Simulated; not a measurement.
# S2Au3Cs, HSE06: a self-consistent calculation at fixed positions

Program: an electronic-structure code (development build), plane waves with its own PAW datasets. The cell matches entry 1510489 of the Crystallography Open Database, at 1.026 times its volume per atom.

## Input

Lengths are in Å, energies in eV and positions fractional. Keys for the starting density, mixing and convergence are left out.

```yaml
crystal:
  lattice:
    - [6.245841, 0.0, 0.0]
    - [-3.12292, 5.409058, 0.0]
    - [0.0, 0.0, 5.124172]
  atoms:
    - { symbol: S, position: [0.6667, 0.3333, 0.293] }
    - { symbol: S, position: [0.3333, 0.6667, 0.707] }
    - { symbol: Au, position: [0.5, 0.0, 0.0] }
    - { symbol: Au, position: [0.0, 0.5, 0.0] }
    - { symbol: Au, position: [0.5, 0.5, 0.0] }
    - { symbol: Cs, position: [0.0, 0.0, 0.5] }
kpoints:
  mp_grid: { grid: [2, 2, 2], shift: [0, 0, 0] }
magnetization:
  spin_polarized: false
scf:
  occupations: { method: fermi_dirac }
hamiltonian:
  pseudopotentials: { kind: paw }
  xc: hse06
basis:
  ecutwfc: 420
```

## Result

The hybrid ran on the mesh above. Its free energy and density were then corrected to a 4×4×4 mesh, by adding the change that a PBE run showed between the two meshes.

- Free energy: -46940.8272 eV per cell, -7823.4712 eV per atom (its zero depends on the PAW datasets)
- Valence electrons: 78
- k-points at the start of the run: 6
- Spin: not polarised

Electrons near each atom are the smooth valence density's integral over a sphere (radii in Å: S 1.32, Au 1.40, Cs 1.40). The spheres may overlap, only waves up to 11 Å⁻¹ are summed, and the values aren't ionic charges.

| Atom | Electrons |
|---|---|
| S 1 | 5.51 |
| S 2 | 5.51 |
| Au 3 | 17.94 |
| Au 4 | 17.94 |
| Au 5 | 17.94 |
| Cs 6 | 6.68 |

Long-wave Fourier components of the smooth valence density, as the integral over the cell of the density times exp(-iG·r), in electrons:

| h k l | d, Å | Re | Im |
|---|---|---|---|
| 0 1 0 | 5.409 | -14.8 | 0.00 |
| 1 0 0 | 5.409 | -14.8 | 0.00 |
| 1 -1 0 | 5.409 | -14.8 | 0.00 |
| 0 0 1 | 5.124 | 39.4 | 0.00 |
| 0 1 1 | 3.720 | -22.8 | 0.00 |
| 0 1 -1 | 3.720 | -11.3 | 0.00 |
| 1 0 1 | 3.720 | -11.3 | 0.00 |
| 1 0 -1 | 3.720 | -22.8 | 0.00 |
| 1 -1 1 | 3.720 | -22.8 | 0.00 |
| 1 -1 -1 | 3.720 | -11.3 | 0.00 |
| 1 1 0 | 3.123 | -3.45 | 0.00 |
| 1 -2 0 | 3.123 | -3.45 | 0.00 |
| 2 -1 0 | 3.123 | -3.45 | 0.00 |
| 0 2 0 | 2.704 | 32.1 | 0.00 |

This state isn't known to be the ground state.
